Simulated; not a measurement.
# Os, ωPBEh: a self-consistent calculation at fixed positions

Program: an electronic-structure code (development build), plane waves with its own PAW datasets. The system is an isolated atom, molecule or cluster in a periodic box.

## Input

Lengths are in Å, energies in eV and positions fractional. Keys for the starting density, mixing and convergence are left out.

```yaml
crystal:
  lattice:
    - [7.441009, 0.0, 0.0]
    - [0.0, 7.441009, 0.0]
    - [0.0, 0.0, 7.441009]
  atoms:
    - { symbol: Os, position: [0.5, 0.5, 0.5], spin: 4.0 }
kpoints:
  mp_grid: { grid: [1, 1, 1], shift: [0, 0, 0] }
magnetization:
  spin_polarized: true
scf:
  occupations: { method: gaussian, width: 0.0605 }
hamiltonian:
  pseudopotentials: { kind: paw }
  xc: wpbeh
basis:
  ecutwfc: 420
```

## Result

- Free energy: -11367.8984 eV per cell, -11367.8984 eV per atom (its zero depends on the PAW datasets)
- Valence electrons: 16
- k-points at the start of the run: 1
- Spin: collinear
- Total spin moment of the cell: about 4.0 μB

Electrons near each atom are the smooth valence density's integral over a sphere (radii in Å: Os 1.40). The spheres may overlap, only waves up to 11 Å⁻¹ are summed, and the values aren't ionic charges. The spin moments are the program's own, from other spheres that don't overlap.

| Atom | Electrons | Spin moment, μB |
|---|---|---|
| Os 1 | 14.01 | 4.01 |

Long-wave Fourier components of the smooth valence density, as its integral over the cell times exp(-iG·r), in electrons:

| h k l | d, Å | Re | Im |
|---|---|---|---|
| 0 0 1 | 7.441 | -14.3 | 0.00 |
| 0 1 0 | 7.441 | -14.4 | 0.00 |
| 1 0 0 | 7.441 | -14.3 | 0.00 |
| 0 1 1 | 5.262 | 12.9 | 0.00 |
| 0 1 -1 | 5.262 | 12.9 | 0.00 |
| 1 0 1 | 5.262 | 12.9 | 0.00 |
| 1 0 -1 | 5.262 | 12.9 | 0.00 |
| 1 1 0 | 5.262 | 12.9 | 0.00 |
| 1 -1 0 | 5.262 | 12.9 | 0.00 |
| 1 1 1 | 4.296 | -11.7 | 0.00 |
| 1 1 -1 | 4.296 | -11.7 | 0.00 |
| 1 -1 1 | 4.296 | -11.7 | 0.00 |
| 1 -1 -1 | 4.296 | -11.7 | 0.00 |
| 0 0 2 | 3.720 | 10.7 | 0.00 |

This state isn't known to be the ground state.
